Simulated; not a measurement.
# GdB2Ru3, a composed functional: a self-consistent calculation at fixed positions

Program: an electronic-structure code (development build), plane waves with its own PAW datasets. The cell matches entry 4331424 of the Crystallography Open Database, at 1.001 times its volume per atom.

## Input

Lengths are in Å, energies in eV and positions fractional. Keys for the starting density, mixing and convergence are left out.

```yaml
crystal:
  lattice:
    - [5.494418, 0.0, 0.0]
    - [-2.747209, 4.758308, 0.0]
    - [0.0, 0.0, 3.024781]
  atoms:
    - { symbol: Gd, position: [0.0, 0.0, 0.0] }
    - { symbol: B, position: [0.3333, 0.6667, 0.0] }
    - { symbol: B, position: [0.6666, 0.3333, 0.0] }
    - { symbol: Ru, position: [0.5, 0.0, 0.5] }
    - { symbol: Ru, position: [0.5, 0.5, 0.5] }
    - { symbol: Ru, position: [0.0, 0.5, 0.5] }
kpoints:
  mp_grid: { grid: [2, 2, 4], shift: [0, 0, 0] }
magnetization:
  spin_polarized: false
scf:
  occupations: { method: fermi_dirac }
hamiltonian:
  pseudopotentials: { kind: paw }
  xc:
    exchange: pbe
    correlation: pbe
    exx: { coeff: 0.144, omega: 0.319 }
basis:
  ecutwfc: 420
```

## Result

The hybrid ran on the mesh above. Its free energy and density were then corrected to a 4×4×6 mesh, by adding the change that a PBE run showed between the two meshes.

- Free energy: -27278.5688 eV per cell, -4546.4281 eV per atom (its zero depends on the PAW datasets)
- Valence electrons: 72
- Spin: not polarised

Electrons near each atom are the smooth valence density's integral over a sphere (radii in Å: Gd 1.40, B 1.15, Ru 1.40). The spheres may overlap, only waves up to 11 Å⁻¹ are summed, and the values aren't ionic charges.

| Atom | Electrons |
|---|---|
| Gd 1 | 15.95 |
| B 2 | 3.16 |
| B 3 | 3.16 |
| Ru 4 | 15.52 |
| Ru 5 | 15.52 |
| Ru 6 | 15.52 |

Long-wave Fourier components of the smooth valence density, as its integral over the cell times exp(-iG·r), in electrons:

| h k l | d, Å | Re | Im |
|---|---|---|---|
| 0 1 0 | 4.758 | -1.03 | 0.00 |
| 1 0 0 | 4.758 | -1.04 | 0.00 |
| 1 -1 0 | 4.758 | -1.04 | 0.00 |
| 0 0 1 | 3.025 | -15.8 | 0.00 |
| 1 1 0 | 2.747 | 3.02 | 0.00 |
| 1 -2 0 | 2.747 | 3.02 | 0.00 |
| 2 -1 0 | 2.747 | 3.02 | 0.00 |
| 0 1 1 | 2.553 | 16.2 | 0.00 |
| 0 1 -1 | 2.553 | 16.2 | 0.00 |
| 1 0 1 | 2.553 | 16.2 | 0.00 |
| 1 0 -1 | 2.553 | 16.2 | 0.00 |
| 1 -1 1 | 2.553 | 16.2 | 0.00 |
| 1 -1 -1 | 2.553 | 16.2 | 0.00 |
| 0 2 0 | 2.379 | 29.7 | 0.00 |

This state isn't known to be the ground state.
